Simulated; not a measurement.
# Au2As4Ce2, PBE: a self-consistent calculation at fixed positions

Program: an electronic-structure code (development build), plane waves with its own PAW datasets. The cell is a known structure type with other elements put in, then strained and with its atoms displaced. It was generated, and needn't be a real material.

## Input

Lengths are in Å, energies in eV and positions fractional. Keys for the starting density, mixing and convergence are left out.

```yaml
crystal:
  lattice:
    - [4.183657, 0.001623, 0.0108]
    - [0.001623, 4.194911, 0.00456]
    - [0.027878, 0.011771, 10.76708]
  atoms:
    - { symbol: Au, position: [0.722386, 0.235627, 0.990535] }
    - { symbol: Au, position: [0.24081, 0.7381, 0.006927] }
    - { symbol: As, position: [0.240942, 0.257985, 0.166257] }
    - { symbol: As, position: [0.77012, 0.75007, 0.823489] }
    - { symbol: Ce, position: [0.286568, 0.248531, 0.72994] }
    - { symbol: Ce, position: [0.746939, 0.750857, 0.268805] }
    - { symbol: As, position: [0.792195, 0.281815, 0.48889] }
    - { symbol: As, position: [0.253646, 0.768288, 0.486392] }
kpoints:
  mp_grid: { grid: [4, 4, 2], shift: [0.0, 0.5, 0.5] }
magnetization:
  spin_polarized: false
scf:
  occupations: { method: fermi_dirac }
  lower_state_search: "off"
hamiltonian:
  pseudopotentials: { kind: paw }
  xc: pbe
basis:
  ecutwfc: 420
```

## Result

- Free energy: -58880.1981 eV per cell, -7360.0248 eV per atom (its zero depends on the PAW datasets)
- Energy extrapolated to zero smearing: -58879.9729 eV per cell
- Valence electrons: 122
- k-points at the start of the run: 16
- Spin: not polarised

Electrons near each atom are the smooth valence density's integral over a sphere (radii in Å: Au 1.40, As 1.40, Ce 1.40). The spheres may overlap, only waves up to 11 Å⁻¹ are summed, and the values aren't ionic charges.

| Atom | Electrons |
|---|---|
| Au 1 | 17.82 |
| Au 2 | 17.83 |
| As 3 | 14.06 |
| As 4 | 14.04 |
| Ce 5 | 9.24 |
| Ce 6 | 9.28 |
| As 7 | 13.86 |
| As 8 | 13.87 |

Long-wave Fourier components of the smooth valence density, as its integral over the cell times exp(-iG·r), in electrons:

| h k l | d, Å | Re | Im |
|---|---|---|---|
| 0 0 1 | 10.767 | 18.6 | -1.53 |
| 0 0 2 | 5.383 | 26.9 | 3.51 |
| 0 1 0 | 4.195 | -1.28 | 0.23 |
| 1 0 0 | 4.184 | 1.63 | -0.47 |
| 0 1 1 | 3.912 | -5.02 | -0.01 |
| 1 0 1 | 3.906 | -12.5 | -1.48 |
| 0 1 -1 | 3.906 | 6.81 | -1.44 |
| 1 0 -1 | 3.893 | 6.10 | 0.49 |
| 0 0 3 | 3.589 | -13.0 | -6.61 |
| 0 1 2 | 3.312 | -18.6 | -0.45 |
| 1 0 2 | 3.312 | -21.2 | -0.97 |
| 0 1 -2 | 3.305 | 17.5 | -1.59 |
| 1 0 -2 | 3.295 | 23.5 | -2.57 |
| 1 1 0 | 2.963 | 12.9 | 0.82 |

This state isn't known to be the ground state.
